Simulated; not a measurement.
# InCdLi2, r2SCAN0: a self-consistent calculation at fixed positions

Program: an electronic-structure code (development build), plane waves with its own PAW datasets. The cell is a known structure type with other elements put in, then strained and with its atoms displaced. It was generated, and needn't be a real material.

## Input

Lengths are in Å, energies in eV and positions fractional. Keys for the starting density, mixing and convergence are left out.

```yaml
crystal:
  lattice:
    - [-0.030765, 3.349582, 3.352989]
    - [3.283215, -0.009948, 3.332172]
    - [3.297756, 3.343305, -0.024488]
  atoms:
    - { symbol: In, position: [0.482102, 0.506702, 0.519674] }
    - { symbol: Cd, position: [0.036773, 0.988095, 0.021753] }
    - { symbol: Li, position: [0.249502, 0.235523, 0.241048] }
    - { symbol: Li, position: [0.736871, 0.753148, 0.743984] }
kpoints:
  mp_grid: { grid: [3, 3, 3], shift: [0, 0, 0] }
magnetization:
  spin_polarized: false
scf:
  occupations: { method: fermi_dirac }
hamiltonian:
  pseudopotentials: { kind: paw }
  xc: r2scan0
basis:
  ecutwfc: 500
```

## Result

The hybrid ran on the mesh above. Its free energy and density were then corrected to a 5×5×5 mesh, by adding the change that an r2SCAN run showed between the two meshes.

- Free energy: -14290.8504 eV per cell, -3572.7126 eV per atom (its zero depends on the PAW datasets)
- Valence electrons: 39
- k-points at the start of the run: 14
- Spin: not polarised

Electrons near each atom are the smooth valence density's integral over a sphere (radii in Å: In 1.40, Cd 1.40, Li 1.40). The spheres may overlap, only waves up to 11 Å⁻¹ are summed, and the values aren't ionic charges.

| Atom | Electrons |
|---|---|
| In 1 | 11.45 |
| Cd 2 | 18.74 |
| Li 3 | 2.78 |
| Li 4 | 2.76 |

Long-wave Fourier components of the smooth valence density, as its integral over the cell times exp(-iG·r), in electrons:

| h k l | d, Å | Re | Im |
|---|---|---|---|
| 1 0 0 | 3.876 | 5.85 | -4.60 |
| 0 0 1 | 3.866 | 6.35 | -0.99 |
| 0 1 0 | 3.843 | 6.58 | 1.55 |
| 1 1 1 | 3.828 | 5.62 | -4.00 |
| 1 1 0 | 3.355 | 18.6 | -1.99 |
| 1 0 1 | 3.351 | 17.8 | -5.66 |
| 0 1 1 | 3.306 | 18.5 | -2.57 |
| 0 1 -1 | 2.372 | 20.0 | 2.78 |
| 1 0 -1 | 2.371 | 20.0 | 0.32 |
| 2 1 1 | 2.370 | 18.7 | -4.68 |
| 1 -1 0 | 2.359 | 19.5 | -2.41 |
| 1 1 2 | 2.348 | 18.9 | -5.08 |
| 1 2 1 | 2.339 | 19.6 | -2.43 |
| 2 1 0 | 2.028 | 4.01 | -4.43 |

This state isn't known to be the ground state.
